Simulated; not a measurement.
# LaAlF4, r2SCANh: a self-consistent calculation at fixed positions

Program: an electronic-structure code (development build), plane waves with its own PAW datasets. The cell is a known structure type with other elements put in, at an estimated volume. It was generated, and needn't be a real material.

## Input

Lengths are in Å, energies in eV and positions fractional. Keys for the starting density, mixing and convergence are left out.

```yaml
crystal:
  lattice:
    - [3.754755, 0.0, 0.0]
    - [0.0, 3.754755, 0.0]
    - [0.0, 0.0, 6.59922]
  atoms:
    - { symbol: La, position: [0.5, 0.5, 0.5] }
    - { symbol: Al, position: [0.0, 0.0, 0.0] }
    - { symbol: F, position: [0.5, 0.0, 0.0] }
    - { symbol: F, position: [0.0, 0.5, 0.0] }
    - { symbol: F, position: [0.0, 0.0, 0.2737] }
    - { symbol: F, position: [0.0, 0.0, 0.7263] }
kpoints:
  mp_grid: { grid: [3, 3, 2], shift: [0, 0, 0] }
magnetization:
  spin_polarized: false
scf:
  occupations: { method: fermi_dirac }
hamiltonian:
  pseudopotentials: { kind: paw }
  xc: r2scanh
basis:
  ecutwfc: 500
```

## Result

The hybrid ran on the mesh above. Its free energy and density were then corrected to a 5×5×3 mesh, by adding the change that an r2SCAN run showed between the two meshes.

- Free energy: -10050.6601 eV per cell, -1675.1100 eV per atom (its zero depends on the PAW datasets)
- Valence electrons: 42
- k-points at the start of the run: 6
- Spin: not polarised

Electrons near each atom are the smooth valence density's integral over a sphere (radii in Å: La 1.40, Al 1.40, F 0.96). The spheres may overlap, only waves up to 11 Å⁻¹ are summed, and the values aren't ionic charges.

| Atom | Electrons |
|---|---|
| La 1 | 8.21 |
| Al 2 | 3.93 |
| F 3 | 6.82 |
| F 4 | 6.82 |
| F 5 | 6.77 |
| F 6 | 6.77 |

Long-wave Fourier components of the smooth valence density, as its integral over the cell times exp(-iG·r), in electrons:

| h k l | d, Å | Re | Im |
|---|---|---|---|
| 0 0 1 | 6.599 | 4.71 | 0.00 |
| 0 1 0 | 3.755 | 7.43 | 0.00 |
| 1 0 0 | 3.755 | 7.43 | 0.00 |
| 0 0 2 | 3.300 | 5.92 | 0.00 |
| 0 1 1 | 3.264 | 3.37 | 0.00 |
| 0 1 -1 | 3.264 | 3.37 | 0.00 |
| 1 0 1 | 3.264 | 3.37 | 0.00 |
| 1 0 -1 | 3.264 | 3.37 | 0.00 |
| 1 1 0 | 2.655 | 3.10 | 0.00 |
| 1 -1 0 | 2.655 | 3.10 | 0.00 |
| 0 1 2 | 2.479 | -12.1 | 0.00 |
| 0 1 -2 | 2.479 | -12.1 | 0.00 |
| 1 0 2 | 2.479 | -12.1 | 0.00 |
| 1 0 -2 | 2.479 | -12.1 | 0.00 |

This state isn't known to be the ground state.
